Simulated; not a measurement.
# F2La2Yb2, r2SCAN: a self-consistent calculation at fixed positions

Program: an electronic-structure code (development build), plane waves with its own PAW datasets. The cell is a known structure type with other elements put in, at an estimated volume. It was generated, and needn't be a real material.

## Input

Lengths are in Å, energies in eV and positions fractional. Keys for the starting density, mixing and convergence are left out.

```yaml
crystal:
  lattice:
    - [4.157348, 0.0, 0.0]
    - [0.0, 4.157348, 0.0]
    - [0.0, 0.0, 7.1725]
  atoms:
    - { symbol: F, position: [0.75, 0.25, 0.0] }
    - { symbol: F, position: [0.25, 0.75, 0.0] }
    - { symbol: La, position: [0.25, 0.25, 0.2305] }
    - { symbol: La, position: [0.75, 0.75, 0.7695] }
    - { symbol: Yb, position: [0.25, 0.25, 0.648] }
    - { symbol: Yb, position: [0.75, 0.75, 0.352] }
kpoints:
  mp_grid: { grid: [4, 4, 3], shift: [0.5, 0.5, 0.5] }
magnetization:
  spin_polarized: false
scf:
  occupations: { method: gaussian, width: 0.037 }
  lower_state_search: standard
hamiltonian:
  pseudopotentials: { kind: paw }
  xc: r2scan
basis:
  ecutwfc: 500
```

## Result

- Free energy: -41761.4868 eV per cell, -6960.2478 eV per atom (its zero depends on the PAW datasets)
- Energy extrapolated to zero smearing: -41761.4807 eV per cell
- Valence electrons: 84
- k-points at the start of the run: 6
- Spin: not polarised

Electrons near each atom are the smooth valence density's integral over a sphere (radii in Å: F 0.96, La 1.40, Yb 1.40). The spheres may overlap, only waves up to 11 Å⁻¹ are summed, and the values aren't ionic charges.

| Atom | Electrons |
|---|---|
| F 1 | 6.72 |
| F 2 | 6.72 |
| La 3 | 8.44 |
| La 4 | 8.44 |
| Yb 5 | 22.31 |
| Yb 6 | 22.31 |

Long-wave Fourier components of the smooth valence density, as its integral over the cell times exp(-iG·r), in electrons:

| h k l | d, Å | Re | Im |
|---|---|---|---|
| 0 0 1 | 7.173 | -11.1 | 0.00 |
| 0 1 1 | 3.597 | 18.5 | 0.00 |
| 0 1 -1 | 3.597 | -18.5 | 0.00 |
| 1 0 1 | 3.597 | 18.5 | 0.00 |
| 1 0 -1 | 3.597 | -18.5 | 0.00 |
| 0 0 2 | 3.586 | -8.65 | 0.00 |
| 1 1 0 | 2.940 | -28.9 | 0.00 |
| 1 -1 0 | 2.940 | 28.9 | 0.00 |
| 1 1 1 | 2.720 | 27.9 | 0.00 |
| 1 1 -1 | 2.720 | 27.9 | 0.00 |
| 1 -1 1 | 2.720 | -27.9 | 0.00 |
| 1 -1 -1 | 2.720 | -27.9 | 0.00 |
| 0 1 2 | 2.716 | -31.3 | 0.00 |
| 0 1 -2 | 2.716 | 31.3 | 0.00 |

This state isn't known to be the ground state.
